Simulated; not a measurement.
# Ir4Cm2, a composed functional: a self-consistent calculation at fixed positions

Program: an electronic-structure code (development build), plane waves with its own PAW datasets. The cell is strained, with displaced atoms. It was generated, and needn't be a real material.

## Input

Lengths are in Å, energies in eV and positions fractional. Keys for the starting density, mixing and convergence are left out.

```yaml
crystal:
  lattice:
    - [0.100926, 3.783929, 3.716428]
    - [3.776059, 0.035686, 3.781668]
    - [3.823736, 3.896847, -0.011992]
  atoms:
    - { symbol: Ir, position: [0.635048, 0.628837, 0.610189], spin: 1.0 }
    - { symbol: Ir, position: [0.126574, 0.594885, 0.629435], spin: 1.0 }
    - { symbol: Ir, position: [0.613831, 0.631282, 0.143817], spin: 1.0 }
    - { symbol: Ir, position: [0.632591, 0.104072, 0.63753], spin: 1.0 }
    - { symbol: Cm, position: [0.991919, 0.027902, 0.999861], spin: 7.0 }
    - { symbol: Cm, position: [0.245269, 0.256498, 0.258315], spin: 7.0 }
kpoints:
  mp_grid: { grid: [3, 3, 2], shift: [0, 0, 0] }
magnetization:
  spin_polarized: true
scf:
  occupations: { method: fermi_dirac }
hamiltonian:
  pseudopotentials: { kind: paw }
  xc:
    exchange: pbe
    correlation: pbe
    exx: [{ coeff: 0.273, omega: 0.861 }, { coeff: 0.073 }]
basis:
  ecutwfc: 420
```

## Result

The hybrid ran on the mesh above. Its free energy and density were then corrected to a 4×4×4 mesh, by adding the change that a PBE run showed between the two meshes.

- Free energy: -80130.8649 eV per cell, -13355.1441 eV per atom (its zero depends on the PAW datasets)
- Valence electrons: 104
- k-points at the start of the run: 10
- Spin: collinear
- Total spin moment of the cell: about 13.9 μB

Electrons near each atom are the smooth valence density's integral over a sphere (radii in Å: Ir 1.40, Cm 1.40). The spheres may overlap, only waves up to 11 Å⁻¹ are summed, and the values aren't ionic charges. The spin moments are the program's own, from other spheres that don't overlap.

| Atom | Electrons | Spin moment, μB |
|---|---|---|
| Ir 1 | 16.22 | -0.09 |
| Ir 2 | 16.27 | -0.18 |
| Ir 3 | 16.21 | -0.07 |
| Ir 4 | 16.21 | -0.17 |
| Cm 5 | 15.50 | 6.79 |
| Cm 6 | 15.48 | 6.83 |

Long-wave Fourier components of the smooth valence density, as its integral over the cell times exp(-iG·r), in electrons:

| h k l | d, Å | Re | Im |
|---|---|---|---|
| 0 0 1 | 4.424 | -7.25 | 4.67 |
| 1 1 1 | 4.407 | -4.14 | -7.68 |
| 0 1 0 | 4.352 | -6.18 | 3.30 |
| 1 0 0 | 4.252 | -4.84 | 6.43 |
| 1 0 1 | 3.820 | -0.14 | 0.95 |
| 1 1 0 | 3.754 | -3.93 | -1.52 |
| 0 1 1 | 3.747 | 3.89 | -0.92 |
| 1 1 2 | 2.729 | 17.1 | -0.64 |
| 0 1 -1 | 2.706 | 16.7 | -3.10 |
| 1 2 1 | 2.672 | 15.7 | -2.56 |
| 2 1 1 | 2.650 | 16.5 | -2.14 |
| 1 0 -1 | 2.633 | 16.3 | -1.79 |
| 1 -1 0 | 2.624 | 16.3 | 6.29 |
| 1 0 2 | 2.331 | 18.7 | 16.6 |

This state isn't known to be the ground state. An open f shell has many self-consistent states, and a run often ends in a higher one.
